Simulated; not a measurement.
# Bi6Tb, PBE: a self-consistent calculation at fixed positions

Program: an electronic-structure code (development build), plane waves with its own PAW datasets. The system is an isolated atom, molecule or cluster in a periodic box.

## Input

Lengths are in Å, energies in eV and positions fractional. Keys for the starting density, mixing and convergence are left out.

```yaml
crystal:
  lattice:
    - [14.068088, 0.0, 0.0]
    - [0.0, 13.964617, 0.0]
    - [0.0, 0.0, 13.595382]
  atoms:
    - { symbol: Bi, position: [0.60337361, 0.580294116, 0.334078393] }
    - { symbol: Bi, position: [0.322852922, 0.581343442, 0.42760447] }
    - { symbol: Bi, position: [0.46247695, 0.325245115, 0.393560182] }
    - { symbol: Bi, position: [0.539101198, 0.674754885, 0.607981359] }
    - { symbol: Bi, position: [0.677147078, 0.415489287, 0.577863038] }
    - { symbol: Bi, position: [0.395501701, 0.425865579, 0.665921607] }
    - { symbol: Tb, position: [0.502027071, 0.497487114, 0.497478318], spin: 6 }
kpoints:
  mp_grid: { grid: [1, 1, 1], shift: [0.0, 0.0, 0.0] }
magnetization:
  spin_polarized: true
scf:
  occupations: { method: fermi_dirac }
hamiltonian:
  pseudopotentials: { kind: paw }
  xc: pbe
basis:
  ecutwfc: 420
```

## Result

- Free energy: -84314.9505 eV per cell, -12044.9929 eV per atom (its zero depends on the PAW datasets)
- Energy extrapolated to zero smearing: -84314.7699 eV per cell
- Valence electrons: 109
- k-points at the start of the run: 1
- Spin: collinear
- Total spin moment of the cell: about 3.4 μB

Electrons near each atom are the smooth valence density's integral over a sphere (radii in Å: Bi 1.40, Tb 1.40). The spheres may overlap, only waves up to 11 Å⁻¹ are summed, and the values aren't ionic charges. The spin moments are the program's own, from other spheres that don't overlap.

| Atom | Electrons | Spin moment, μB |
|---|---|---|
| Bi 1 | 12.72 | -0.17 |
| Bi 2 | 12.70 | -0.19 |
| Bi 3 | 12.73 | -0.12 |
| Bi 4 | 12.70 | -0.16 |
| Bi 5 | 12.71 | -0.21 |
| Bi 6 | 12.71 | -0.17 |
| Tb 7 | 17.06 | 6.00 |

Long-wave Fourier components of the smooth valence density, as its integral over the cell times exp(-iG·r), in electrons:

| h k l | d, Å | Re | Im |
|---|---|---|---|
| 1 0 0 | 14.068 | -82.4 | 0.30 |
| 0 1 0 | 13.965 | -82.3 | -0.06 |
| 0 0 1 | 13.595 | -81.3 | 0.24 |
| 1 1 0 | 9.911 | 59.3 | 0.07 |
| 1 -1 0 | 9.911 | 62.1 | 0.02 |
| 1 0 1 | 9.776 | 60.4 | 0.00 |
| 1 0 -1 | 9.776 | 62.2 | -0.16 |
| 0 1 1 | 9.741 | 63.9 | -0.05 |
| 0 1 -1 | 9.741 | 59.8 | 0.52 |
| 1 1 1 | 8.009 | -45.9 | 0.08 |
| 1 1 -1 | 8.009 | -50.0 | -0.75 |
| 1 -1 1 | 8.009 | -47.5 | -0.29 |
| 1 -1 -1 | 8.009 | -38.8 | 0.51 |
| 2 0 0 | 7.034 | 31.2 | -0.62 |

This state isn't known to be the ground state.
